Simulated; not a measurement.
# O4Na2Mn2, RPBE: a self-consistent calculation at fixed positions

Program: an electronic-structure code (development build), plane waves with its own PAW datasets. The cell is strained, with displaced atoms. It was generated, and needn't be a real material.

## Input

Lengths are in Å, energies in eV and positions fractional. Keys for the starting density, mixing and convergence are left out.

```yaml
crystal:
  lattice:
    - [2.756273, 0.000924, 0.007464]
    - [0.002049, 6.138878, 0.013516]
    - [0.012492, 0.010204, 4.622607]
  atoms:
    - { symbol: O, position: [0.214117, 0.167643, 0.712605] }
    - { symbol: O, position: [0.811017, 0.818403, 0.269436] }
    - { symbol: Na, position: [0.200104, 0.118022, 0.271635] }
    - { symbol: Na, position: [0.735652, 0.85543, 0.760704] }
    - { symbol: O, position: [0.242902, 0.577571, 0.723625] }
    - { symbol: O, position: [0.743426, 0.402824, 0.259966] }
    - { symbol: Mn, position: [0.243217, 0.628637, 0.234189] }
    - { symbol: Mn, position: [0.709836, 0.37946, 0.735309] }
kpoints:
  mp_grid: { grid: [6, 3, 4], shift: [0.5, 0.0, 0.5] }
magnetization:
  spin_polarized: false
scf:
  occupations: { method: fermi_dirac }
  lower_state_search: "off"
hamiltonian:
  pseudopotentials: { kind: paw }
  xc: rpbe
basis:
  ecutwfc: 420
```

## Result

- Free energy: -13061.0444 eV per cell, -1632.6305 eV per atom (its zero depends on the PAW datasets)
- Energy extrapolated to zero smearing: -13060.8682 eV per cell
- Valence electrons: 72
- k-points at the start of the run: 36
- Spin: not polarised

Electrons near each atom are the smooth valence density's integral over a sphere (radii in Å: O 0.95, Na 1.40, Mn 1.40). The spheres may overlap, only waves up to 11 Å⁻¹ are summed, and the values aren't ionic charges.

| Atom | Electrons |
|---|---|
| O 1 | 5.74 |
| O 2 | 5.84 |
| Na 3 | 8.82 |
| Na 4 | 8.69 |
| O 5 | 5.78 |
| O 6 | 5.70 |
| Mn 7 | 15.84 |
| Mn 8 | 15.77 |

Long-wave Fourier components of the smooth valence density, as the integral over the cell of the density times exp(-iG·r), in electrons:

| h k l | d, Å | Re | Im |
|---|---|---|---|
| 0 1 0 | 6.139 | -12.5 | 0.99 |
| 0 0 1 | 4.622 | -3.59 | -0.11 |
| 0 1 1 | 3.700 | 8.93 | 1.72 |
| 0 1 -1 | 3.685 | -9.55 | 4.01 |
| 0 2 0 | 3.069 | -2.24 | -0.20 |
| 1 0 0 | 2.756 | 1.97 | -0.27 |
| 0 2 1 | 2.562 | -17.2 | 0.57 |
| 0 2 -1 | 2.552 | 17.2 | -0.17 |
| 1 1 0 | 2.515 | 4.86 | 0.07 |
| 1 -1 0 | 2.514 | 2.14 | -1.68 |
| 1 0 1 | 2.373 | -14.9 | -4.89 |
| 1 0 -1 | 2.362 | 14.0 | 5.50 |
| 0 0 2 | 2.311 | -42.1 | -2.41 |
| 1 1 1 | 2.216 | 1.50 | -0.11 |

This state isn't known to be the ground state. Spin polarisation was switched off, and a magnetic state may lie much lower.
